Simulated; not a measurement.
# Cs2KF6Ta, a composed functional: a self-consistent calculation at fixed positions

Program: an electronic-structure code (development build), plane waves with its own PAW datasets. The cell is a known structure type with other elements put in, then strained and with its atoms displaced. It was generated, and needn't be a real material.

## Input

Lengths are in Å, energies in eV and positions fractional. Keys for the starting density, mixing and convergence are left out.

```yaml
crystal:
  lattice:
    - [-0.005521, 4.461598, 4.461083]
    - [4.448941, -0.000983, 4.456545]
    - [4.449738, 4.457857, -0.00178]
  atoms:
    - { symbol: Cs, position: [0.240218, 0.240282, 0.258046] }
    - { symbol: Cs, position: [0.742274, 0.769202, 0.737054] }
    - { symbol: K, position: [0.50801, 0.511841, 0.490155] }
    - { symbol: F, position: [0.768482, 0.226535, 0.211996] }
    - { symbol: F, position: [0.232425, 0.784733, 0.219275] }
    - { symbol: F, position: [0.229113, 0.784134, 0.771979] }
    - { symbol: F, position: [0.780322, 0.22308, 0.772163] }
    - { symbol: F, position: [0.224597, 0.205186, 0.776738] }
    - { symbol: F, position: [0.792471, 0.780094, 0.218127] }
    - { symbol: Ta, position: [0.990246, 0.99751, 0.005351] }
kpoints:
  mp_grid: { grid: [4, 4, 4], shift: [0.5, 0.5, 0.5] }
magnetization:
  spin_polarized: false
scf:
  occupations: { method: fermi_dirac }
  lower_state_search: "off"
hamiltonian:
  pseudopotentials: { kind: paw }
  xc:
    exchange: { pbe: { weight: 1.0, kappa: 0.579, mu: 0.2104 } }
    correlation: lyp
basis:
  ecutwfc: 420
```

## Result

- Free energy: -27587.4550 eV per cell, -2758.7455 eV per atom (its zero depends on the PAW datasets)
- Energy extrapolated to zero smearing: -27587.2902 eV per cell
- Valence electrons: 82
- k-points at the start of the run: 32
- Spin: not polarised

Electrons near each atom are the smooth valence density's integral over a sphere (radii in Å: Cs 1.40, K 1.40, F 0.96, Ta 1.40). The spheres may overlap, only waves up to 11 Å⁻¹ are summed, and the values aren't ionic charges.

| Atom | Electrons |
|---|---|
| Cs 1 | 6.70 |
| Cs 2 | 6.70 |
| K 3 | 7.96 |
| F 4 | 6.77 |
| F 5 | 6.74 |
| F 6 | 6.75 |
| F 7 | 6.76 |
| F 8 | 6.75 |
| F 9 | 6.81 |
| Ta 10 | 12.22 |

Long-wave Fourier components of the smooth valence density, as its integral over the cell times exp(-iG·r), in electrons:

| h k l | d, Å | Re | Im |
|---|---|---|---|
| 1 0 0 | 5.152 | 9.14 | 0.69 |
| 0 0 1 | 5.146 | 8.97 | -0.52 |
| 0 1 0 | 5.145 | 11.7 | 0.64 |
| 1 1 1 | 5.144 | 10.6 | 0.86 |
| 1 0 1 | 4.460 | 18.5 | 0.00 |
| 1 1 0 | 4.460 | 19.2 | -1.46 |
| 0 1 1 | 4.452 | 18.8 | 0.53 |
| 2 1 1 | 3.155 | 9.04 | 2.40 |
| 1 0 -1 | 3.153 | 8.91 | 0.75 |
| 0 1 -1 | 3.153 | 9.06 | -1.39 |
| 1 -1 0 | 3.153 | 8.58 | -0.41 |
| 1 1 2 | 3.149 | 8.89 | 0.06 |
| 1 2 1 | 3.149 | 9.72 | -1.41 |
| 2 0 1 | 2.691 | -0.12 | 0.78 |

This state isn't known to be the ground state.
